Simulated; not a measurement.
# TbS2Rb, PBE +U with spin-orbit coupling: a self-consistent calculation at fixed positions

Program: an electronic-structure code (development build), plane waves with its own PAW datasets. The cell is a known structure type with other elements put in, at an estimated volume. It was generated, and needn't be a real material.

## Input

Lengths are in Å, energies in eV and positions fractional. Keys for the starting density, mixing and convergence are left out.

```yaml
crystal:
  lattice:
    - [2.002244, 3.467988, 0.0]
    - [-2.002244, 3.467988, 0.0]
    - [-2.002244, 1.155993, 7.405295]
  atoms:
    - { symbol: Tb, position: [0.5, 0.0, 0.5], spin: 6, spin_axis: [-0.25809, 0.14901, 0.95456] }
    - { symbol: S, position: [0.2319, 0.5362, 0.6957] }
    - { symbol: S, position: [0.7681, 0.4638, 0.3043] }
    - { symbol: Rb, position: [0.0, 0.0, 0.0] }
kpoints:
  mp_grid: { grid: [5, 5, 3], shift: [0.0, 0.5, 0.5] }
magnetization:
  noncollinear: true
  spin_orbit: true
scf:
  occupations: { method: cold, width: 0.095 }
hamiltonian:
  pseudopotentials: { kind: paw_fr }
  xc: pbe
  hubbard:
    projectors: all-electron-ortho-atomic
    sites: [{ species: Tb, l: f, u_eff: 3.37 }]
basis:
  ecutwfc: 420
```

## Result

- Free energy: -15033.8205 eV per cell, -3758.4551 eV per atom (its zero depends on the PAW datasets)
- Energy extrapolated to zero smearing: -15033.8205 eV per cell
- Valence electrons: 40
- k-points at the start of the run: 38
- Spin: spinor wavefunctions
- Total spin moment of the cell: about (-5.0, 2.9, 1.3) μB

Electrons near each atom are the smooth valence density's integral over a sphere (radii in Å: Tb 1.40, S 1.32, Rb 1.40). The spheres may overlap, only waves up to 11 Å⁻¹ are summed, and the values aren't ionic charges. The spin moments are the program's own, under a smooth weight round each atom that overlaps its neighbours', so an atom can show some of a neighbour's spin and they needn't add up to the total.

| Atom | Electrons | Spin moment (x, y, z), μB |
|---|---|---|
| Tb 1 | 16.72 | -4.81, 2.77, 1.23 |
| S 2 | 5.44 | 0.00, 0.00, 0.00 |
| S 3 | 5.44 | 0.00, 0.00, 0.00 |
| Rb 4 | 7.51 | 0.00, 0.00, 0.00 |

Eigenvalues of the Hubbard occupation matrices (spin and orbital together):

- Tb 1 4f: 0.01 0.01 0.01 0.02 0.02 0.03 1.00 1.00 1.00 1.00 1.00 1.00 1.00 1.00

Long-wave Fourier components of the smooth valence density, as its integral over the cell times exp(-iG·r), in electrons:

| h k l | d, Å | Re | Im |
|---|---|---|---|
| 0 0 1 | 7.405 | -13.0 | 0.00 |
| 0 0 2 | 3.703 | 12.8 | 0.00 |
| 1 1 0 | 3.426 | -6.93 | 0.00 |
| 0 1 1 | 3.426 | -6.93 | 0.00 |
| 1 0 0 | 3.426 | -6.93 | 0.00 |
| 0 1 0 | 3.310 | 10.9 | 0.00 |
| 1 0 -1 | 3.310 | 10.9 | 0.00 |
| 1 1 1 | 3.310 | 10.9 | 0.00 |
| 1 1 -1 | 2.942 | 20.1 | 0.00 |
| 0 1 2 | 2.942 | 20.1 | 0.00 |
| 1 0 1 | 2.942 | 20.1 | 0.00 |
| 0 1 -1 | 2.734 | -4.57 | 0.00 |
| 1 0 -2 | 2.734 | -4.57 | 0.00 |
| 1 1 2 | 2.734 | -4.57 | 0.00 |

This state isn't known to be the ground state. An open f shell has many self-consistent states, and a run often ends in a higher one.
